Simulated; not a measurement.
# Rh4Sn4, a composed functional: a self-consistent calculation at fixed positions

Program: an electronic-structure code (development build), plane waves with its own PAW datasets. The cell is a known structure type with other elements put in, at an estimated volume. It was generated, and needn't be a real material.

## Input

Lengths are in Å, energies in eV and positions fractional. Keys for the starting density, mixing and convergence are left out.

```yaml
crystal:
  lattice:
    - [6.31303867, 0.0, 0.0]
    - [0.0, 6.12324795, 0.0]
    - [0.0, 0.0, 3.86573729]
  atoms:
    - { symbol: Rh, position: [0.182, 0.007, 0.25] }
    - { symbol: Rh, position: [0.818, 0.993, 0.75] }
    - { symbol: Rh, position: [0.682, 0.493, 0.75] }
    - { symbol: Rh, position: [0.318, 0.507, 0.25] }
    - { symbol: Sn, position: [0.59, 0.182, 0.25] }
    - { symbol: Sn, position: [0.41, 0.818, 0.75] }
    - { symbol: Sn, position: [0.09, 0.318, 0.75] }
    - { symbol: Sn, position: [0.91, 0.682, 0.25] }
kpoints:
  mp_grid: { grid: [3, 3, 5], shift: [0.0, 0.5, 0.5] }
magnetization:
  spin_polarized: false
scf:
  occupations: { method: fermi_dirac, width: 0.0749 }
  lower_state_search: "off"
hamiltonian:
  pseudopotentials: { kind: paw }
  xc:
    exchange: { pbe: { weight: 1.0, kappa: 0.631, mu: 0.1006 } }
    correlation: { pbe: { weight: 1.0, beta: 0.0456 } }
basis:
  ecutwfc: 420
```

## Result

- Free energy: -48995.4050 eV per cell, -6124.4256 eV per atom (its zero depends on the PAW datasets)
- Energy extrapolated to zero smearing: -48995.3481 eV per cell
- Valence electrons: 124
- k-points at the start of the run: 12
- Spin: not polarised

Electrons near each atom are the smooth valence density's integral over a sphere (radii in Å: Rh 1.40, Sn 1.40). The spheres may overlap, only waves up to 11 Å⁻¹ are summed, and the values aren't ionic charges.

| Atom | Electrons |
|---|---|
| Rh 1 | 16.31 |
| Rh 2 | 16.31 |
| Rh 3 | 16.31 |
| Rh 4 | 16.31 |
| Sn 5 | 12.40 |
| Sn 6 | 12.40 |
| Sn 7 | 12.40 |
| Sn 8 | 12.40 |

Long-wave Fourier components of the smooth valence density, as the integral over the cell of the density times exp(-iG·r), in electrons:

| h k l | d, Å | Re | Im |
|---|---|---|---|
| 1 1 0 | 4.395 | 7.75 | 0.00 |
| 1 -1 0 | 4.395 | 7.75 | 0.00 |
| 1 0 1 | 3.297 | -23.2 | 0.00 |
| 1 0 -1 | 3.297 | 23.2 | 0.00 |
| 2 0 0 | 3.156 | -15.0 | 0.00 |
| 0 2 0 | 3.062 | 21.7 | 0.00 |
| 1 1 1 | 2.903 | 23.5 | 0.00 |
| 1 1 -1 | 2.903 | -23.5 | 0.00 |
| 1 -1 1 | 2.903 | -23.5 | 0.00 |
| 1 -1 -1 | 2.903 | 23.5 | 0.00 |
| 2 1 0 | 2.806 | -26.5 | 0.00 |
| 2 -1 0 | 2.806 | 26.5 | 0.00 |
| 1 2 0 | 2.755 | 9.09 | 0.00 |
| 1 -2 0 | 2.755 | -9.09 | 0.00 |

This state isn't known to be the ground state.
